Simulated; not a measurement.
# Cl8Tl2PdCa2, r2SCAN +U: a self-consistent calculation at fixed positions

Program: an electronic-structure code (development build), plane waves with its own PAW datasets. The cell is a known structure type with other elements put in, at an estimated volume. It was generated, and needn't be a real material.

## Input

Lengths are in Å, energies in eV and positions fractional. Keys for the starting density, mixing and convergence are left out.

```yaml
crystal:
  lattice:
    - [5.704075, 3.378853, 0.0]
    - [5.704075, -3.378853, 0.0]
    - [3.240636, 0.0, -9.243454]
  atoms:
    - { symbol: Cl, position: [0.9177, 0.9177, 0.695] }
    - { symbol: Cl, position: [0.0823, 0.0823, 0.305] }
    - { symbol: Tl, position: [0.3982, 0.3982, 0.8356] }
    - { symbol: Tl, position: [0.6018, 0.6018, 0.1644] }
    - { symbol: Pd, position: [0.0, 0.0, 0.0] }
    - { symbol: Cl, position: [0.3494, 0.3494, 0.494] }
    - { symbol: Cl, position: [0.6506, 0.6506, 0.506] }
    - { symbol: Ca, position: [0.134, 0.134, 0.5993] }
    - { symbol: Ca, position: [0.866, 0.866, 0.4007] }
    - { symbol: Cl, position: [0.8965, 0.3759, 0.8711] }
    - { symbol: Cl, position: [0.6241, 0.1035, 0.1289] }
    - { symbol: Cl, position: [0.1035, 0.6241, 0.1289] }
    - { symbol: Cl, position: [0.3759, 0.8965, 0.8711] }
kpoints:
  mp_grid: { grid: [3, 3, 2], shift: [0.5, 0.5, 0.0] }
magnetization:
  spin_polarized: false
scf:
  occupations: { method: fermi_dirac }
  lower_state_search: "off"
hamiltonian:
  pseudopotentials: { kind: paw }
  xc: r2scan
  hubbard:
    projectors: all-electron-ortho-atomic
    sites: [{ species: Pd, l: d, u_eff: 2.18 }]
basis:
  ecutwfc: 500
```

## Result

- Free energy: -42234.7124 eV per cell, -3248.8240 eV per atom (its zero depends on the PAW datasets)
- Energy extrapolated to zero smearing: -42234.7124 eV per cell
- Valence electrons: 120
- k-points at the start of the run: 8
- Spin: not polarised

Electrons near each atom are the smooth valence density's integral over a sphere (radii in Å: Cl 1.28, Tl 1.40, Pd 1.40, Ca 1.40). The spheres may overlap, only waves up to 11 Å⁻¹ are summed, and the values aren't ionic charges.

| Atom | Electrons |
|---|---|
| Cl 1 | 6.30 |
| Cl 2 | 6.30 |
| Tl 3 | 11.10 |
| Tl 4 | 11.10 |
| Pd 5 | 17.42 |
| Cl 6 | 6.29 |
| Cl 7 | 6.29 |
| Ca 8 | 8.61 |
| Ca 9 | 8.61 |
| Cl 10 | 6.24 |
| Cl 11 | 6.24 |
| Cl 12 | 6.24 |
| Cl 13 | 6.24 |

Eigenvalues of the Hubbard occupation matrices (for one spin):

- Pd 5 4d: 0.53 0.98 0.99 0.99 0.99

Long-wave Fourier components of the smooth valence density, as its integral over the cell times exp(-iG·r), in electrons:

| h k l | d, Å | Re | Im |
|---|---|---|---|
| 0 0 1 | 9.243 | 15.0 | 0.00 |
| 0 1 0 | 5.723 | 13.8 | 0.00 |
| 1 0 0 | 5.723 | 13.8 | 0.00 |
| 1 1 1 | 5.512 | 19.0 | 0.00 |
| 1 1 0 | 5.383 | 18.7 | 0.00 |
| 0 1 1 | 5.301 | 14.9 | 0.00 |
| 1 0 1 | 5.301 | 14.9 | 0.00 |
| 0 0 2 | 4.622 | 11.6 | 0.00 |
| 0 1 -1 | 4.523 | -8.94 | 0.00 |
| 1 0 -1 | 4.523 | -8.94 | 0.00 |
| 1 1 2 | 4.274 | 0.08 | 0.00 |
| 1 1 -1 | 4.099 | 17.9 | 0.00 |
| 0 1 2 | 3.951 | 15.3 | 0.00 |
| 1 0 2 | 3.951 | 15.3 | 0.00 |

This state isn't known to be the ground state.
